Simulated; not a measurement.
# C2H4, r2SCAN: a self-consistent calculation at fixed positions

Program: an electronic-structure code (development build), plane waves with its own PAW datasets. The system is an isolated atom, molecule or cluster in a periodic box.

## Input

Lengths are in Å, energies in eV and positions fractional. Keys for the starting density, mixing and convergence are left out.

```yaml
crystal:
  lattice:
    - [9.678967, 0.0, 0.0]
    - [0.0, 10.025326, 0.0]
    - [0.0, 0.0, 10.293863]
  atoms:
    - { symbol: C, position: [0.546737712, 0.454102174, 0.485361309] }
    - { symbol: C, position: [0.472782058, 0.548081085, 0.512338005] }
    - { symbol: H, position: [0.590667138, 0.395191076, 0.555349294] }
    - { symbol: H, position: [0.575501821, 0.432630519, 0.384881672] }
    - { symbol: H, position: [0.409332862, 0.604808924, 0.428140798] }
    - { symbol: H, position: [0.440519566, 0.570487352, 0.615118328] }
kpoints:
  mp_grid: { grid: [1, 1, 1], shift: [0.0, 0.0, 0.0] }
magnetization:
  spin_polarized: false
scf:
  occupations: { method: cold, width: 0.0212 }
  lower_state_search: "off"
hamiltonian:
  pseudopotentials: { kind: paw }
  xc: r2scan
basis:
  ecutwfc: 500
```

## Result

- Free energy: -566.1907 eV per cell, -94.3651 eV per atom (its zero depends on the PAW datasets)
- Energy extrapolated to zero smearing: -566.1907 eV per cell
- Valence electrons: 12
- k-points at the start of the run: 1
- Spin: not polarised

Electrons near each atom are the smooth valence density's integral over a sphere (radii in Å: C 1.06, H 0.66). The spheres may overlap, only waves up to 11 Å⁻¹ are summed, and the values aren't ionic charges.

| Atom | Electrons |
|---|---|
| C 1 | 4.92 |
| C 2 | 4.69 |
| H 3 | 0.96 |
| H 4 | 0.87 |
| H 5 | 0.75 |
| H 6 | 0.83 |

Long-wave Fourier components of the smooth valence density, as its integral over the cell times exp(-iG·r), in electrons:

| h k l | d, Å | Re | Im |
|---|---|---|---|
| 0 0 1 | 10.294 | -10.9 | -0.15 |
| 0 1 0 | 10.025 | -10.6 | 0.08 |
| 1 0 0 | 9.679 | -10.7 | 0.54 |
| 0 1 1 | 7.182 | 9.33 | 0.07 |
| 0 1 -1 | 7.182 | 9.85 | -0.18 |
| 1 0 1 | 7.051 | 10.0 | -0.42 |
| 1 0 -1 | 7.051 | 9.49 | -0.61 |
| 1 1 0 | 6.963 | 10.8 | -0.61 |
| 1 -1 0 | 6.963 | 8.14 | -0.38 |
| 1 1 1 | 5.768 | -9.78 | 0.42 |
| 1 1 -1 | 5.768 | -9.77 | 0.70 |
| 1 -1 1 | 5.768 | -7.98 | 0.36 |
| 1 -1 -1 | 5.768 | -6.92 | 0.41 |
| 0 0 2 | 5.147 | 8.12 | 0.23 |

This state isn't known to be the ground state.
